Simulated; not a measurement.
# Hg2Cd4S8, a composed functional: a self-consistent calculation at fixed positions

Program: an electronic-structure code (development build), plane waves with its own PAW datasets. The cell is a slab in vacuum. It was generated, and needn't be a real material.

## Input

Lengths are in Å, energies in eV and positions fractional. Keys for the starting density, mixing and convergence are left out.

```yaml
crystal:
  lattice:
    - [3.840568, 0.0, 0.0]
    - [1.621505, -11.666738, 0.0]
    - [0.0, 0.0, 14.094945]
  atoms:
    - { symbol: Hg, position: [0.752688, 0.005152, 0.218632] }
    - { symbol: Hg, position: [0.956954, 0.513352, 0.000975] }
    - { symbol: Cd, position: [0.852432, 0.60646, 0.264615] }
    - { symbol: Cd, position: [0.54774, 0.363183, 0.178619] }
    - { symbol: Cd, position: [0.286587, 0.855073, 0.005888] }
    - { symbol: Cd, position: [0.215957, 0.128595, 0.431747] }
    - { symbol: S, position: [0.274767, 0.927323, 0.382747] }
    - { symbol: S, position: [0.135931, 0.077703, 0.084142] }
    - { symbol: S, position: [0.872887, 0.832132, 0.138782] }
    - { symbol: S, position: [0.626909, 0.171174, 0.290991] }
    - { symbol: S, position: [0.530097, 0.549409, 0.125636] }
    - { symbol: S, position: [0.074631, 0.418996, 0.296134] }
    - { symbol: S, position: [0.438103, 0.641821, 0.396116] }
    - { symbol: S, position: [0.136857, 0.317408, 0.051689] }
kpoints:
  mp_grid: { grid: [5, 2, 1], shift: [0.0, 0.5, 0.0] }
magnetization:
  spin_polarized: false
scf:
  occupations: { method: fermi_dirac }
  lower_state_search: "off"
hamiltonian:
  pseudopotentials: { kind: paw }
  xc: { exchange: r2scan, correlation: pbesol }
basis:
  ecutwfc: 500
```

## Result

- Free energy: -68054.2210 eV per cell, -4861.0158 eV per atom (its zero depends on the PAW datasets)
- Energy extrapolated to zero smearing: -68054.0531 eV per cell
- Valence electrons: 168
- k-points at the start of the run: 5
- Spin: not polarised

Electrons near each atom are the smooth valence density's integral over a sphere (radii in Å: Hg 1.40, Cd 1.40, S 1.32). The spheres may overlap, only waves up to 11 Å⁻¹ are summed, and the values aren't ionic charges.

| Atom | Electrons |
|---|---|
| Hg 1 | 18.79 |
| Hg 2 | 18.58 |
| Cd 3 | 18.84 |
| Cd 4 | 18.88 |
| Cd 5 | 18.51 |
| Cd 6 | 18.56 |
| S 7 | 5.04 |
| S 8 | 5.04 |
| S 9 | 5.34 |
| S 10 | 5.45 |
| S 11 | 5.51 |
| S 12 | 5.33 |
| S 13 | 5.00 |
| S 14 | 5.23 |

Long-wave Fourier components of the smooth valence density, as its integral over the cell times exp(-iG·r), in electrons:

| h k l | d, Å | Re | Im |
|---|---|---|---|
| 0 0 1 | 14.095 | 38.0 | -97.2 |
| 0 1 0 | 11.667 | -3.26 | -2.36 |
| 0 1 1 | 8.987 | -27.3 | 17.7 |
| 0 1 -1 | 8.987 | -11.3 | 12.7 |
| 0 0 2 | 7.048 | 1.00 | -8.04 |
| 0 1 2 | 6.032 | 4.47 | 15.3 |
| 0 1 -2 | 6.032 | 10.7 | -1.66 |
| 0 2 0 | 5.833 | 33.6 | -4.02 |
| 0 2 1 | 5.390 | 5.03 | 19.2 |
| 0 2 -1 | 5.390 | 22.8 | 59.8 |
| 0 0 3 | 4.698 | 13.6 | 0.09 |
| 0 2 2 | 4.494 | 23.1 | 4.74 |
| 0 2 -2 | 4.494 | -35.2 | 12.4 |
| 0 1 3 | 4.358 | -21.0 | 9.00 |

This state isn't known to be the ground state.
